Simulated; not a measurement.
# Ag4Sr4, revPBE: a self-consistent calculation at fixed positions

Program: an electronic-structure code (development build), plane waves with its own PAW datasets. The cell is disordered. It was generated, and needn't be a real material.

## Input

Lengths are in Å, energies in eV and positions fractional. Keys for the starting density, mixing and convergence are left out.

```yaml
crystal:
  lattice:
    - [6.248384, 0.399661, -0.268229]
    - [0.052593, 6.514246, -0.519222]
    - [0.537947, -0.000636, 6.5168]
  atoms:
    - { symbol: Ag, position: [0.918817, 0.776671, 0.605376] }
    - { symbol: Ag, position: [0.707502, 0.404309, 0.502885] }
    - { symbol: Ag, position: [0.303866, 0.725091, 0.829775] }
    - { symbol: Ag, position: [0.525527, 0.04196, 0.642027] }
    - { symbol: Sr, position: [0.08346, 0.291188, 0.805775] }
    - { symbol: Sr, position: [0.708771, 0.866756, 0.175955] }
    - { symbol: Sr, position: [0.569518, 0.365904, 0.036079] }
    - { symbol: Sr, position: [0.184233, 0.098969, 0.288845] }
kpoints:
  mp_grid: { grid: [3, 3, 3], shift: [0.5, 0.0, 0.0] }
magnetization:
  spin_polarized: false
scf:
  occupations: { method: fermi_dirac }
  lower_state_search: "off"
hamiltonian:
  pseudopotentials: { kind: paw }
  xc: revpbe
basis:
  ecutwfc: 420
```

## Result

- Free energy: -44579.7615 eV per cell, -5572.4702 eV per atom (its zero depends on the PAW datasets)
- Energy extrapolated to zero smearing: -44579.6538 eV per cell
- Valence electrons: 116
- k-points at the start of the run: 14
- Spin: not polarised

Electrons near each atom are the smooth valence density's integral over a sphere (radii in Å: Ag 1.40, Sr 1.40). The spheres may overlap, only waves up to 11 Å⁻¹ are summed, and the values aren't ionic charges.

| Atom | Electrons |
|---|---|
| Ag 1 | 17.96 |
| Ag 2 | 17.96 |
| Ag 3 | 17.95 |
| Ag 4 | 18.02 |
| Sr 5 | 8.05 |
| Sr 6 | 8.03 |
| Sr 7 | 8.09 |
| Sr 8 | 8.05 |

Long-wave Fourier components of the smooth valence density, as its integral over the cell times exp(-iG·r), in electrons:

| h k l | d, Å | Re | Im |
|---|---|---|---|
| 0 0 1 | 6.512 | -21.2 | 30.4 |
| 0 1 0 | 6.495 | 7.14 | 7.35 |
| 1 0 0 | 6.243 | -11.4 | 11.3 |
| 0 1 -1 | 4.799 | 10.3 | 1.67 |
| 1 1 0 | 4.688 | 2.01 | 2.79 |
| 1 0 1 | 4.613 | 4.97 | -26.9 |
| 0 1 1 | 4.421 | -18.1 | 4.16 |
| 1 0 -1 | 4.407 | -14.3 | -21.2 |
| 1 -1 0 | 4.334 | -11.9 | -18.8 |
| 1 1 -1 | 3.850 | 19.2 | -3.23 |
| 1 -1 1 | 3.761 | 0.17 | 3.05 |
| 1 1 1 | 3.761 | 0.34 | -2.95 |
| 1 -1 -1 | 3.473 | 5.03 | 47.3 |
| 0 0 2 | 3.256 | 0.01 | -15.8 |

This state isn't known to be the ground state.
